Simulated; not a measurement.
# O6Ca2Pt2, a composed functional: a self-consistent calculation at fixed positions

Program: an electronic-structure code (development build), plane waves with its own PAW datasets. The cell is strained, with displaced atoms. It was generated, and needn't be a real material.

## Input

Lengths are in Å, energies in eV and positions fractional. Keys for the starting density, mixing and convergence are left out.

```yaml
crystal:
  lattice:
    - [3.081624, 0.043031, -0.003828]
    - [1.472528, -4.900371, 0.017166]
    - [0.009005, 0.028281, -7.406642]
  atoms:
    - { symbol: O, position: [0.900738, 0.193339, 0.74802] }
    - { symbol: O, position: [0.015945, 0.858334, 0.273261] }
    - { symbol: Ca, position: [0.191266, 0.516718, 0.760135] }
    - { symbol: Ca, position: [0.723506, 0.53291, 0.254545] }
    - { symbol: O, position: [0.62221, 0.780538, 0.965459] }
    - { symbol: O, position: [0.327298, 0.27548, 0.451272] }
    - { symbol: O, position: [0.454507, 0.177914, 0.057844] }
    - { symbol: O, position: [0.640513, 0.749939, 0.536163] }
    - { symbol: Pt, position: [0.978817, 0.016296, 0.001444] }
    - { symbol: Pt, position: [0.975464, 0.031145, 0.5154] }
kpoints:
  mp_grid: { grid: [6, 4, 3], shift: [0.5, 0.5, 0.5] }
magnetization:
  spin_polarized: false
scf:
  occupations: { method: fermi_dirac }
  lower_state_search: "off"
hamiltonian:
  pseudopotentials: { kind: paw }
  xc: { exchange: slater, correlation: vwn5 }
basis:
  ecutwfc: 420
```

## Result

- Free energy: -31367.1479 eV per cell, -3136.7148 eV per atom (its zero depends on the PAW datasets)
- Energy extrapolated to zero smearing: -31367.1267 eV per cell
- Valence electrons: 92
- k-points at the start of the run: 36
- Spin: not polarised

Electrons near each atom are the smooth valence density's integral over a sphere (radii in Å: O 0.95, Ca 1.40, Pt 1.40). The spheres may overlap, only waves up to 11 Å⁻¹ are summed, and the values aren't ionic charges.

| Atom | Electrons |
|---|---|
| O 1 | 5.78 |
| O 2 | 5.69 |
| Ca 3 | 8.76 |
| Ca 4 | 8.77 |
| O 5 | 5.81 |
| O 6 | 5.68 |
| O 7 | 6.09 |
| O 8 | 5.64 |
| Pt 9 | 18.54 |
| Pt 10 | 17.70 |

Long-wave Fourier components of the smooth valence density, as the integral over the cell of the density times exp(-iG·r), in electrons:

| h k l | d, Å | Re | Im |
|---|---|---|---|
| 0 0 1 | 7.407 | -0.66 | 0.21 |
| 0 1 0 | 4.920 | 21.3 | -2.20 |
| 0 1 -1 | 4.113 | -0.99 | 1.89 |
| 0 1 1 | 4.084 | 7.70 | 0.39 |
| 0 0 2 | 3.703 | 18.5 | -0.61 |
| 0 1 -2 | 2.970 | 30.7 | 1.16 |
| 1 0 0 | 2.964 | 17.6 | 6.77 |
| 0 1 2 | 2.948 | 27.1 | -6.34 |
| 1 1 0 | 2.917 | 12.4 | 0.92 |
| 1 0 1 | 2.756 | 1.46 | 5.23 |
| 1 0 -1 | 2.747 | -6.79 | -2.22 |
| 1 1 -1 | 2.714 | 1.77 | 0.65 |
| 1 1 1 | 2.714 | -2.03 | 2.29 |
| 0 0 3 | 2.469 | 1.21 | 0.28 |

This state isn't known to be the ground state.
